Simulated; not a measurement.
# Br6TeCs2, PBE0: a self-consistent calculation at fixed positions

Program: an electronic-structure code (development build), plane waves with its own PAW datasets. The cell is a known structure type with other elements put in, then strained and with its atoms displaced. It was generated, and needn't be a real material.

## Input

Lengths are in Å, energies in eV and positions fractional. Keys for the starting density, mixing and convergence are left out.

```yaml
crystal:
  lattice:
    - [-0.007226, 5.262912, 5.408961]
    - [5.454116, -0.17597, 5.577706]
    - [5.458255, 5.435795, -0.18011]
  atoms:
    - { symbol: Br, position: [0.75573, 0.243705, 0.248477] }
    - { symbol: Br, position: [0.242241, 0.75523, 0.239081] }
    - { symbol: Br, position: [0.239766, 0.749824, 0.755823] }
    - { symbol: Br, position: [0.730058, 0.250986, 0.752697] }
    - { symbol: Br, position: [0.24313, 0.263312, 0.745543] }
    - { symbol: Br, position: [0.74806, 0.747973, 0.251768] }
    - { symbol: Te, position: [0.015171, 0.997126, 0.994974] }
    - { symbol: Cs, position: [0.256195, 0.249862, 0.258876] }
    - { symbol: Cs, position: [0.748844, 0.751828, 0.744936] }
kpoints:
  mp_grid: { grid: [2, 2, 2], shift: [0, 0, 0] }
magnetization:
  spin_polarized: false
scf:
  occupations: { method: fermi_dirac, width: 0.0184 }
hamiltonian:
  pseudopotentials: { kind: paw }
  xc: pbe0
basis:
  ecutwfc: 420
```

## Result

The hybrid ran on the mesh above. Its free energy and density were then corrected to a 3×3×3 mesh, by adding the change that a PBE run showed between the two meshes.

- Free energy: -35052.2762 eV per cell, -3894.6974 eV per atom (its zero depends on the PAW datasets)
- Valence electrons: 76
- k-points at the start of the run: 8
- Spin: not polarised

Electrons near each atom are the smooth valence density's integral over a sphere (radii in Å: Br 1.40, Te 1.40, Cs 1.40). The spheres may overlap, only waves up to 11 Å⁻¹ are summed, and the values aren't ionic charges.

| Atom | Electrons |
|---|---|
| Br 1 | 6.06 |
| Br 2 | 6.09 |
| Br 3 | 6.07 |
| Br 4 | 6.05 |
| Br 5 | 6.04 |
| Br 6 | 6.03 |
| Te 7 | 13.74 |
| Cs 8 | 6.68 |
| Cs 9 | 6.68 |

Long-wave Fourier components of the smooth valence density, as the integral over the cell of the density times exp(-iG·r), in electrons:

| h k l | d, Å | Re | Im |
|---|---|---|---|
| 0 0 1 | 6.476 | 13.7 | 0.47 |
| 0 1 0 | 6.470 | 13.6 | 0.17 |
| 1 0 0 | 6.212 | 13.5 | -1.11 |
| 1 1 1 | 6.202 | 14.0 | -0.52 |
| 1 1 0 | 5.575 | 11.4 | 0.46 |
| 0 1 1 | 5.460 | 11.4 | 0.56 |
| 1 0 1 | 5.429 | 11.5 | -1.31 |
| 0 1 -1 | 4.019 | 11.9 | 0.97 |
| 1 0 -1 | 3.905 | 11.5 | -1.33 |
| 1 2 1 | 3.897 | 11.6 | -0.10 |
| 1 -1 0 | 3.851 | 11.5 | -1.65 |
| 1 1 2 | 3.849 | 11.5 | -1.52 |
| 2 1 1 | 3.772 | 11.3 | -3.36 |
| 1 1 -1 | 3.409 | 11.7 | -1.07 |

This state isn't known to be the ground state.
